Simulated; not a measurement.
# Os2TbB2, PBEsol with spin-orbit coupling: a self-consistent calculation at fixed positions

Program: an electronic-structure code (development build), plane waves with its own PAW datasets. The cell is a known structure type with other elements put in, then strained and with its atoms displaced. It was generated, and needn't be a real material.

## Input

Lengths are in Å, energies in eV and positions fractional. Keys for the starting density, mixing and convergence are left out.

```yaml
crystal:
  lattice:
    - [-0.000908, 3.508932, 0.000238]
    - [3.506137, -0.000908, -0.002207]
    - [1.755543, 1.753696, -4.669653]
  atoms:
    - { symbol: Os, position: [0.769757, 0.23118, 0.494486], spin: 2, spin_axis: [-0.00026, 1.0, 7.0e-05] }
    - { symbol: Os, position: [0.239124, 0.744603, 0.508334], spin: 2, spin_axis: [-0.00026, 1.0, 7.0e-05] }
    - { symbol: Tb, position: [0.984646, 0.019866, 0.988246], spin: 6, spin_axis: [-0.00026, 1.0, 7.0e-05] }
    - { symbol: B, position: [0.382591, 0.350525, 0.247508] }
    - { symbol: B, position: [0.588438, 0.597393, 0.765705] }
kpoints:
  mp_grid: { grid: [6, 6, 4], shift: [0.5, 0.5, 0.0] }
magnetization:
  noncollinear: true
  spin_orbit: true
scf:
  occupations: { method: fermi_dirac }
hamiltonian:
  pseudopotentials: { kind: paw_fr }
  xc: pbesol
basis:
  ecutwfc: 420
```

## Result

- Free energy: -32712.9946 eV per cell, -6542.5989 eV per atom (its zero depends on the PAW datasets)
- Energy extrapolated to zero smearing: -32712.8894 eV per cell
- Valence electrons: 57
- k-points at the start of the run: 144
- Spin: spinor wavefunctions
- Total spin moment of the cell: about (3.9, 3.9, 2.0) μB

Electrons near each atom are the smooth valence density's integral over a sphere (radii in Å: Os 1.40, Tb 1.40, B 1.15). The spheres may overlap, only waves up to 11 Å⁻¹ are summed, and the values aren't ionic charges. The spin moments are the program's own, under a smooth weight round each atom that overlaps its neighbours', so an atom can show some of a neighbour's spin and they needn't add up to the total.

| Atom | Electrons | Spin moment (x, y, z), μB |
|---|---|---|
| Os 1 | 15.96 | -0.01, -0.01, -0.01 |
| Os 2 | 15.97 | -0.01, -0.01, -0.01 |
| Tb 3 | 17.21 | 3.81, 3.75, 1.98 |
| B 4 | 3.43 | 0.01, 0.00, 0.00 |
| B 5 | 3.36 | 0.01, 0.01, 0.00 |

Long-wave Fourier components of the smooth valence density, as its integral over the cell times exp(-iG·r), in electrons:

| h k l | d, Å | Re | Im |
|---|---|---|---|
| 0 0 1 | 4.669 | -9.73 | 1.33 |
| 1 0 0 | 3.285 | 11.7 | 0.91 |
| 1 0 1 | 3.284 | 9.09 | 2.05 |
| 0 1 1 | 3.284 | 8.30 | -1.05 |
| 0 1 0 | 3.281 | 10.9 | -1.88 |
| 1 -1 0 | 2.481 | -2.84 | 3.49 |
| 1 1 1 | 2.480 | -2.85 | 0.33 |
| 0 0 2 | 2.334 | 20.4 | 1.25 |
| 0 1 2 | 2.329 | 11.9 | 0.40 |
| 1 0 -1 | 2.329 | 8.15 | 0.38 |
| 1 0 2 | 2.328 | 10.2 | 2.19 |
| 0 1 -1 | 2.326 | 10.0 | -1.54 |
| 1 -1 -1 | 2.192 | 20.3 | 0.10 |
| 1 1 2 | 2.191 | 20.3 | 1.33 |

This state isn't known to be the ground state. An open f shell has many self-consistent states, and a run often ends in a higher one.
